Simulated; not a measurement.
# Fe2Si4Mg3Cr, r2SCAN: a self-consistent calculation at fixed positions

Program: an electronic-structure code (development build), plane waves with its own PAW datasets. The cell is a crystal's, with a point defect. It was generated, and needn't be a real material.

## Input

Lengths are in Å, energies in eV and positions fractional. Keys for the starting density, mixing and convergence are left out.

```yaml
crystal:
  lattice:
    - [0.029877, 3.827757, 0.00146]
    - [4.810537, -1.876161, 0.022536]
    - [-0.470371, 1.907315, -8.058768]
  atoms:
    - { symbol: Fe, position: [0.270645, 0.911615, 0.375183] }
    - { symbol: Fe, position: [0.711418, 0.088621, 0.627102] }
    - { symbol: Si, position: [0.361508, 0.260902, 0.565604] }
    - { symbol: Si, position: [0.636765, 0.74422, 0.438499] }
    - { symbol: Si, position: [0.49338, 0.858006, 0.877005] }
    - { symbol: Si, position: [0.523724, 0.124938, 0.12026] }
    - { symbol: Mg, position: [0.997525, 0.655617, 0.672386] }
    - { symbol: Mg, position: [0.999721, 0.32824, 0.325413] }
    - { symbol: Mg, position: [0.195348, 0.279294, 0.895009] }
    - { symbol: Cr, position: [0.828411, 0.744241, 0.118127] }
kpoints:
  mp_grid: { grid: [5, 4, 3], shift: [0.0, 0.5, 0.5] }
magnetization:
  spin_polarized: false
scf:
  occupations: { method: fermi_dirac }
  lower_state_search: "off"
hamiltonian:
  pseudopotentials: { kind: paw }
  xc: r2scan
basis:
  ecutwfc: 500
```

## Result

- Free energy: -20688.7358 eV per cell, -2068.8736 eV per atom (its zero depends on the PAW datasets)
- Energy extrapolated to zero smearing: -20688.6148 eV per cell
- Valence electrons: 92
- k-points at the start of the run: 30
- Spin: not polarised

Electrons near each atom are the smooth valence density's integral over a sphere (radii in Å: Fe 1.40, Si 1.40, Mg 1.40, Cr 1.40). The spheres may overlap, only waves up to 11 Å⁻¹ are summed, and the values aren't ionic charges.

| Atom | Electrons |
|---|---|
| Fe 1 | 16.45 |
| Fe 2 | 16.48 |
| Si 3 | 4.16 |
| Si 4 | 4.15 |
| Si 5 | 3.56 |
| Si 6 | 3.60 |
| Mg 7 | 9.16 |
| Mg 8 | 9.12 |
| Mg 9 | 9.00 |
| Cr 10 | 13.06 |

Long-wave Fourier components of the smooth valence density, as its integral over the cell times exp(-iG·r), in electrons:

| h k l | d, Å | Re | Im |
|---|---|---|---|
| 0 0 1 | 8.057 | -14.4 | -2.92 |
| 0 1 0 | 4.815 | 16.1 | 3.19 |
| 0 1 -1 | 4.257 | -21.2 | 3.38 |
| 0 0 2 | 4.029 | -3.58 | -3.43 |
| 0 1 1 | 4.020 | -1.68 | 0.82 |
| 1 0 0 | 3.509 | 12.7 | 2.00 |
| 1 0 1 | 3.473 | -4.44 | -1.41 |
| 1 -1 1 | 3.473 | 15.1 | -3.11 |
| 1 -1 0 | 3.439 | -9.01 | -1.73 |
| 0 1 -2 | 3.193 | -6.77 | 0.07 |
| 1 0 -1 | 3.011 | 7.09 | 3.70 |
| 0 1 2 | 2.995 | 14.1 | -0.77 |
| 1 -1 2 | 2.987 | 4.05 | -0.58 |
| 1 0 2 | 2.943 | 28.0 | -2.23 |

This state isn't known to be the ground state.
